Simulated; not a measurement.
# Cs4P6Ge, PBE: a self-consistent calculation at fixed positions

Program: an electronic-structure code (development build), plane waves with its own PAW datasets. The cell is a crystal's, with a point defect. It was generated, and needn't be a real material.

## Input

Lengths are in Å, energies in eV and positions fractional. Keys for the starting density, mixing and convergence are left out.

```yaml
crystal:
  lattice:
    - [-5.116085, -0.016441, 4.848543]
    - [5.102062, 0.003984, 4.833727]
    - [0.008349, 7.669208, 4.831237]
  atoms:
    - { symbol: Cs, position: [0.75391, 0.255306, 0.493375] }
    - { symbol: Cs, position: [0.249886, 0.750725, 0.5003] }
    - { symbol: P, position: [0.122692, 0.123276, 0.139232] }
    - { symbol: P, position: [0.272014, 0.270872, 0.854756] }
    - { symbol: P, position: [0.862692, 0.877784, 0.858822] }
    - { symbol: P, position: [0.729003, 0.738586, 0.139676] }
    - { symbol: P, position: [0.858778, 0.857627, 0.284066] }
    - { symbol: P, position: [0.147125, 0.135582, 0.720393] }
    - { symbol: Cs, position: [0.711309, 0.288535, 0.999208] }
    - { symbol: Cs, position: [0.284923, 0.709293, 0.002408] }
    - { symbol: Ge, position: [0.758416, 0.769643, 0.52285] }
kpoints:
  mp_grid: { grid: [3, 3, 3], shift: [0.5, 0.0, 0.0] }
magnetization:
  spin_polarized: false
scf:
  occupations: { method: fermi_dirac, width: 0.0882 }
hamiltonian:
  pseudopotentials: { kind: paw }
  xc: pbe
basis:
  ecutwfc: 420
```

## Result

- Free energy: -31513.6471 eV per cell, -2864.8770 eV per atom (its zero depends on the PAW datasets)
- Energy extrapolated to zero smearing: -31513.6079 eV per cell
- Valence electrons: 80
- k-points at the start of the run: 14
- Spin: not polarised

Electrons near each atom are the smooth valence density's integral over a sphere (radii in Å: Cs 1.40, P 1.39, Ge 1.40). The spheres may overlap, only waves up to 11 Å⁻¹ are summed, and the values aren't ionic charges.

| Atom | Electrons |
|---|---|
| Cs 1 | 6.70 |
| Cs 2 | 6.69 |
| P 3 | 4.67 |
| P 4 | 4.63 |
| P 5 | 4.61 |
| P 6 | 4.68 |
| P 7 | 5.46 |
| P 8 | 4.57 |
| Cs 9 | 6.70 |
| Cs 10 | 6.70 |
| Ge 11 | 13.43 |

Long-wave Fourier components of the smooth valence density, as its integral over the cell times exp(-iG·r), in electrons:

| h k l | d, Å | Re | Im |
|---|---|---|---|
| 0 0 1 | 7.675 | -3.79 | 1.74 |
| 1 0 0 | 6.409 | 7.18 | 12.9 |
| 1 0 1 | 6.387 | 4.19 | -12.7 |
| 0 1 1 | 6.385 | 3.48 | -12.4 |
| 0 1 0 | 6.380 | 8.23 | 12.8 |
| 1 -1 0 | 5.109 | 11.4 | 0.98 |
| 1 1 1 | 4.841 | 6.96 | -3.72 |
| 1 -1 -1 | 4.261 | -4.05 | -2.43 |
| 1 -1 1 | 4.245 | -3.93 | 1.53 |
| 1 0 -1 | 4.148 | -5.88 | -10.9 |
| 0 1 2 | 4.136 | -1.60 | 10.5 |
| 0 1 -1 | 4.133 | -6.15 | -11.4 |
| 1 0 2 | 4.130 | -3.15 | 10.8 |
| 1 1 0 | 4.099 | 1.03 | 1.80 |

This state isn't known to be the ground state.
